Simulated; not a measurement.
# SmRh, PBE: a self-consistent calculation at fixed positions

Program: an electronic-structure code (development build), plane waves with its own PAW datasets. The cell is strained, with displaced atoms. It was generated, and needn't be a real material.

## Input

Lengths are in Å, energies in eV and positions fractional. Keys for the starting density, mixing and convergence are left out.

```yaml
crystal:
  lattice:
    - [3.529164, -0.006233, 0.003285]
    - [-0.006233, 3.521278, -0.009096]
    - [0.003285, -0.009096, 3.535026]
  atoms:
    - { symbol: Sm, position: [0.495051, 0.55639, 0.5453], spin: 5, spin_axis: [1.0, 0.0, 0.0] }
    - { symbol: Rh, position: [0.967285, 0.975489, 0.931095], spin: 1, spin_axis: [1.0, 0.0, 0.0] }
kpoints:
  mp_grid: { grid: [5, 5, 5], shift: [0.0, 0.5, 0.0] }
magnetization:
  noncollinear: true
  spin_orbit: false
  spin_spiral: { q: [0.0, 0.0, 0.5] }
scf:
  occupations: { method: fermi_dirac }
hamiltonian:
  pseudopotentials: { kind: paw }
  xc: pbe
basis:
  ecutwfc: 420
```

## Result

- Free energy: -14648.0293 eV per cell, -7324.0147 eV per atom (its zero depends on the PAW datasets)
- Energy extrapolated to zero smearing: -14647.9025 eV per cell
- Valence electrons: 33
- k-points at the start of the run: 63
- Spin: spinor wavefunctions

Electrons near each atom are the smooth valence density's integral over a sphere (radii in Å: Sm 1.40, Rh 1.40). The spheres may overlap, only waves up to 11 Å⁻¹ are summed, and the values aren't ionic charges. The spin moments are the program's own, under a smooth weight round each atom that overlaps its neighbours', so an atom can show some of a neighbour's spin and they needn't add up to the total. Each is in the spiral's frame at its atom.

| Atom | Electrons | Spin moment (x, y, z), μB |
|---|---|---|
| Sm 1 | 13.92 | 5.14, -0.01, 0.00 |
| Rh 2 | 16.25 | -0.04, 0.09, 0.00 |

Long-wave Fourier components of the smooth valence density, as its integral over the cell times exp(-iG·r), in electrons:

| h k l | d, Å | Re | Im |
|---|---|---|---|
| 0 0 1 | 3.535 | 1.36 | 7.97 |
| 1 0 0 | 3.529 | 1.86 | 2.18 |
| 0 1 0 | 3.521 | 2.59 | 5.37 |
| 0 1 -1 | 2.501 | 15.8 | -2.98 |
| 1 0 1 | 2.500 | 14.1 | 3.58 |
| 1 -1 0 | 2.497 | 15.5 | 3.12 |
| 1 0 -1 | 2.495 | 15.5 | 0.17 |
| 0 1 1 | 2.488 | 13.1 | 0.77 |
| 1 1 0 | 2.488 | 15.1 | 0.92 |
| 1 -1 1 | 2.044 | 0.76 | 2.67 |
| 1 1 -1 | 2.037 | 1.50 | -0.30 |
| 1 -1 -1 | 2.035 | 2.15 | -5.85 |
| 1 1 1 | 2.033 | 0.38 | 7.87 |
| 0 0 2 | 1.768 | 6.86 | 1.98 |

A later search on this cell and these settings reached a state 1.0 meV per atom lower, so the state above isn't the ground state. An open f shell has many self-consistent states, and a run often ends in a higher one.
